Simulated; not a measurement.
# NaS2Cr, a composed functional: a self-consistent calculation at fixed positions

Program: an electronic-structure code (development build), plane waves with its own PAW datasets. The cell matches entry 1538537 of the Crystallography Open Database, at 1.013 times its volume per atom.

## Input

Lengths are in Å, energies in eV and positions fractional. Keys for the starting density, mixing and convergence are left out.

```yaml
crystal:
  lattice:
    - [1.77462391, 1.02458168, 6.52470059]
    - [-1.77462391, 1.02458168, 6.52470059]
    - [0.0, -2.04916335, 6.52470059]
  atoms:
    - { symbol: Na, position: [0.5, 0.5, 0.5], spin: 0.0 }
    - { symbol: S, position: [0.263, 0.263, 0.263], spin: 0.0 }
    - { symbol: S, position: [0.737, 0.737, 0.737], spin: 0.0 }
    - { symbol: Cr, position: [0.0, 0.0, 0.0], spin: 3.0 }
kpoints:
  mp_grid: { grid: [6, 6, 6], shift: [0, 0, 0] }
magnetization:
  spin_polarized: true
scf:
  occupations: { method: fermi_dirac }
hamiltonian:
  pseudopotentials: { kind: paw }
  xc:
    exchange: hjs_pbesol
    correlation: pbesol
    exx: { coeff: 0.244, omega: 0.241 }
basis:
  ecutwfc: 420
```

## Result

- Free energy: -6620.6789 eV per cell, -1655.1697 eV per atom (its zero depends on the PAW datasets)
- Energy extrapolated to zero smearing: -6620.6789 eV per cell
- Valence electrons: 35
- k-points at the start of the run: 32
- Spin: collinear
- Total spin moment of the cell: about 3.0 μB

Electrons near each atom are the smooth valence density's integral over a sphere (radii in Å: Na 1.40, S 1.32, Cr 1.40). The spheres may overlap, only waves up to 11 Å⁻¹ are summed, and the values aren't ionic charges. The spin moments are the program's own, from other spheres that don't overlap.

| Atom | Electrons | Spin moment, μB |
|---|---|---|
| Na 1 | 8.36 | 0.00 |
| S 2 | 5.42 | -0.10 |
| S 3 | 5.42 | -0.10 |
| Cr 4 | 13.18 | 2.93 |

Long-wave Fourier components of the smooth valence density, as its integral over the cell times exp(-iG·r), in electrons:

| h k l | d, Å | Re | Im |
|---|---|---|---|
| 1 1 1 | 6.525 | 6.86 | 0.00 |
| 2 2 2 | 3.262 | 11.3 | 0.00 |
| 0 0 1 | 3.037 | 2.24 | 0.00 |
| 0 1 0 | 3.037 | 2.24 | 0.00 |
| 1 0 0 | 3.037 | 2.24 | 0.00 |
| 0 1 1 | 2.933 | 10.7 | 0.00 |
| 1 0 1 | 2.933 | 10.7 | 0.00 |
| 1 1 0 | 2.933 | 10.7 | 0.00 |
| 1 1 2 | 2.603 | 18.4 | 0.00 |
| 1 2 1 | 2.603 | 18.4 | 0.00 |
| 2 1 1 | 2.603 | 18.4 | 0.00 |
| 2 1 2 | 2.418 | 0.60 | 0.00 |
| 1 2 2 | 2.418 | 0.60 | 0.00 |
| 2 2 1 | 2.418 | 0.60 | 0.00 |

This state isn't known to be the ground state.
